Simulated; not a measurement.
# N2Si2C2, PBE: a self-consistent calculation at fixed positions

Program: an electronic-structure code (development build), plane waves with its own PAW datasets. The cell is strained, with displaced atoms. It was generated, and needn't be a real material.

## Input

Lengths are in Å, energies in eV and positions fractional. Keys for the starting density, mixing and convergence are left out.

```yaml
crystal:
  lattice:
    - [-2.247792, 0.040754, 2.226107]
    - [2.2107, -0.013202, 2.189015]
    - [-0.053955, 4.321006, 0.027552]
  atoms:
    - { symbol: "N", position: [0.982877, 0.498904, 0.249333] }
    - { symbol: "N", position: [0.491366, 0.996562, 0.746906] }
    - { symbol: Si, position: [0.99814, 0.989231, 0.989819] }
    - { symbol: Si, position: [0.494817, 0.501433, 0.505558] }
    - { symbol: C, position: [0.993668, 0.509266, 0.760818] }
    - { symbol: C, position: [0.501113, 0.993471, 0.249109] }
kpoints:
  mp_grid: { grid: [6, 6, 4], shift: [0.5, 0.5, 0.0] }
magnetization:
  spin_polarized: false
scf:
  occupations: { method: fermi_dirac }
  lower_state_search: "off"
hamiltonian:
  pseudopotentials: { kind: paw }
  xc: pbe
basis:
  ecutwfc: 420
```

## Result

- Free energy: -2529.7007 eV per cell, -421.6168 eV per atom (its zero depends on the PAW datasets)
- Energy extrapolated to zero smearing: -2529.6675 eV per cell
- Valence electrons: 26
- k-points at the start of the run: 72
- Spin: not polarised

Electrons near each atom are the smooth valence density's integral over a sphere (radii in Å: N 1.02, Si 1.40, C 1.06). The spheres may overlap, only waves up to 11 Å⁻¹ are summed, and the values aren't ionic charges.

| Atom | Electrons |
|---|---|
| N 1 | 5.05 |
| N 2 | 5.14 |
| Si 3 | 6.00 |
| Si 4 | 5.86 |
| C 5 | 4.27 |
| C 6 | 4.15 |

Long-wave Fourier components of the smooth valence density, as its integral over the cell times exp(-iG·r), in electrons:

| h k l | d, Å | Re | Im |
|---|---|---|---|
| 0 0 1 | 4.320 | 0.17 | 0.23 |
| 1 0 0 | 3.163 | 0.00 | 0.27 |
| 0 1 0 | 3.111 | 0.00 | 0.41 |
| 1 0 1 | 2.584 | 1.97 | -1.67 |
| 0 1 -1 | 2.534 | 1.19 | -1.76 |
| 1 0 -1 | 2.521 | 1.03 | 1.77 |
| 0 1 1 | 2.514 | 0.90 | 1.87 |
| 1 -1 0 | 2.228 | -7.60 | -0.43 |
| 1 1 0 | 2.207 | -7.55 | -0.44 |
| 0 0 2 | 2.160 | -7.45 | 0.13 |
| 1 -1 1 | 2.001 | 0.00 | -0.07 |
| 1 1 1 | 1.975 | -0.21 | 0.01 |
| 1 -1 -1 | 1.961 | -0.11 | 0.00 |
| 1 1 -1 | 1.956 | 0.10 | 0.10 |

This state isn't known to be the ground state.
